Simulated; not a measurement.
# Bi2Se3, PBE: a self-consistent calculation at fixed positions

Program: an electronic-structure code (development build), plane waves with its own PAW datasets. The cell is strained, with displaced atoms. It was generated, and needn't be a real material.

## Input

Lengths are in Å, energies in eV and positions fractional. Keys for the starting density, mixing and convergence are left out.

```yaml
crystal:
  lattice:
    - [2.124562, 3.610232, -0.072474]
    - [-2.093977, 3.592574, -0.04428]
    - [-0.075154, -2.556241, 9.390482]
  atoms:
    - { symbol: Bi, position: [0.405722, 0.402101, 0.211348] }
    - { symbol: Bi, position: [0.604698, 0.603047, 0.799099] }
    - { symbol: Se, position: [0.019211, 0.009252, 0.99492] }
    - { symbol: Se, position: [0.223499, 0.225323, 0.638708] }
    - { symbol: Se, position: [0.768839, 0.809493, 0.360868] }
kpoints:
  mp_grid: { grid: [5, 5, 2], shift: [0.5, 0.0, 0.0] }
magnetization:
  spin_polarized: false
scf:
  occupations: { method: fermi_dirac }
  lower_state_search: "off"
hamiltonian:
  pseudopotentials: { kind: paw }
  xc: pbe
basis:
  ecutwfc: 420
```

## Result

- Free energy: -41202.0098 eV per cell, -8240.4020 eV per atom (its zero depends on the PAW datasets)
- Energy extrapolated to zero smearing: -41202.0088 eV per cell
- Valence electrons: 78
- k-points at the start of the run: 26
- Spin: not polarised

Electrons near each atom are the smooth valence density's integral over a sphere (radii in Å: Bi 1.40, Se 1.40). The spheres may overlap, only waves up to 11 Å⁻¹ are summed, and the values aren't ionic charges.

| Atom | Electrons |
|---|---|
| Bi 1 | 12.69 |
| Bi 2 | 12.67 |
| Se 3 | 14.98 |
| Se 4 | 14.94 |
| Se 5 | 14.96 |

Long-wave Fourier components of the smooth valence density, as its integral over the cell times exp(-iG·r), in electrons:

| h k l | d, Å | Re | Im |
|---|---|---|---|
| 0 0 1 | 9.347 | 3.15 | 0.24 |
| 0 0 2 | 4.674 | -9.94 | 2.04 |
| 1 0 0 | 3.609 | 0.41 | -0.89 |
| 0 1 0 | 3.595 | 3.39 | -1.13 |
| 1 1 -1 | 3.585 | 3.35 | -2.87 |
| 1 0 -1 | 3.559 | -2.27 | -2.29 |
| 0 1 -1 | 3.515 | -3.37 | 1.42 |
| 1 1 0 | 3.460 | -4.54 | -0.53 |
| 1 1 -2 | 3.246 | 10.7 | -4.07 |
| 0 1 1 | 3.215 | 11.1 | -1.06 |
| 1 0 1 | 3.202 | 13.3 | 0.24 |
| 0 0 3 | 3.116 | 18.5 | 2.34 |
| 1 0 -2 | 3.101 | 48.2 | -1.06 |
| 0 1 -2 | 3.052 | 46.6 | -2.81 |

This state isn't known to be the ground state.
